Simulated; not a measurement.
# O3Sn2K2, a composed functional: a self-consistent calculation at fixed positions

Program: an electronic-structure code (development build), plane waves with its own PAW datasets. The cell is strained, with displaced atoms. It was generated, and needn't be a real material.

## Input

Lengths are in Å, energies in eV and positions fractional. Keys for the starting density, mixing and convergence are left out.

```yaml
crystal:
  lattice:
    - [3.069966, 1.601275, 4.990976]
    - [-2.960239, 1.557094, 4.938062]
    - [0.016601, -3.50533, 5.090377]
  atoms:
    - { symbol: O, position: [0.975306, 0.004759, 0.497283] }
    - { symbol: O, position: [0.502064, 0.948884, 0.010993] }
    - { symbol: O, position: [0.019216, 0.507146, 0.974217] }
    - { symbol: Sn, position: [0.202112, 0.234968, 0.281697] }
    - { symbol: Sn, position: [0.732779, 0.771972, 0.797686] }
    - { symbol: K, position: [0.979792, 0.033795, 0.994419] }
    - { symbol: K, position: [0.537601, 0.49816, 0.479072] }
kpoints:
  mp_grid: { grid: [2, 2, 2], shift: [0, 0, 0] }
magnetization:
  spin_polarized: false
scf:
  occupations: { method: fermi_dirac }
hamiltonian:
  pseudopotentials: { kind: paw }
  xc:
    exchange: hjs_pbesol
    correlation: pbesol
    exx: { coeff: 0.163, omega: 0.217 }
basis:
  ecutwfc: 420
```

## Result

The hybrid ran on the mesh above. Its free energy and density were then corrected to a 4×4×4 mesh, by adding the change that a PBEsol run showed between the two meshes.

- Free energy: -16659.0403 eV per cell, -2379.8629 eV per atom (its zero depends on the PAW datasets)
- Valence electrons: 64
- k-points at the start of the run: 8
- Spin: not polarised

Electrons near each atom are the smooth valence density's integral over a sphere (radii in Å: O 0.95, Sn 1.40, K 1.40). The spheres may overlap, only waves up to 11 Å⁻¹ are summed, and the values aren't ionic charges.

| Atom | Electrons |
|---|---|
| O 1 | 5.80 |
| O 2 | 5.86 |
| O 3 | 5.66 |
| Sn 4 | 12.45 |
| Sn 5 | 13.30 |
| K 6 | 7.82 |
| K 7 | 7.85 |

Long-wave Fourier components of the smooth valence density, as its integral over the cell times exp(-iG·r), in electrons:

| h k l | d, Å | Re | Im |
|---|---|---|---|
| 1 1 1 | 5.002 | -22.0 | -1.47 |
| 1 0 0 | 4.916 | 7.56 | 3.19 |
| 0 0 1 | 4.883 | 6.58 | -0.43 |
| 0 1 0 | 4.813 | 7.45 | 0.32 |
| 1 0 1 | 4.326 | -12.9 | 1.01 |
| 0 1 1 | 4.304 | -12.4 | 5.91 |
| 1 1 0 | 4.115 | -12.0 | -5.63 |
| 1 1 2 | 3.089 | 20.7 | -5.51 |
| 2 1 1 | 3.033 | 20.6 | 1.07 |
| 1 -1 0 | 3.014 | 21.2 | 6.79 |
| 1 2 1 | 2.977 | 20.9 | -6.14 |
| 1 0 -1 | 2.972 | 19.5 | 3.56 |
| 0 1 -1 | 2.933 | 20.6 | 4.70 |
| 2 1 2 | 2.639 | 9.18 | 2.57 |

This state isn't known to be the ground state.
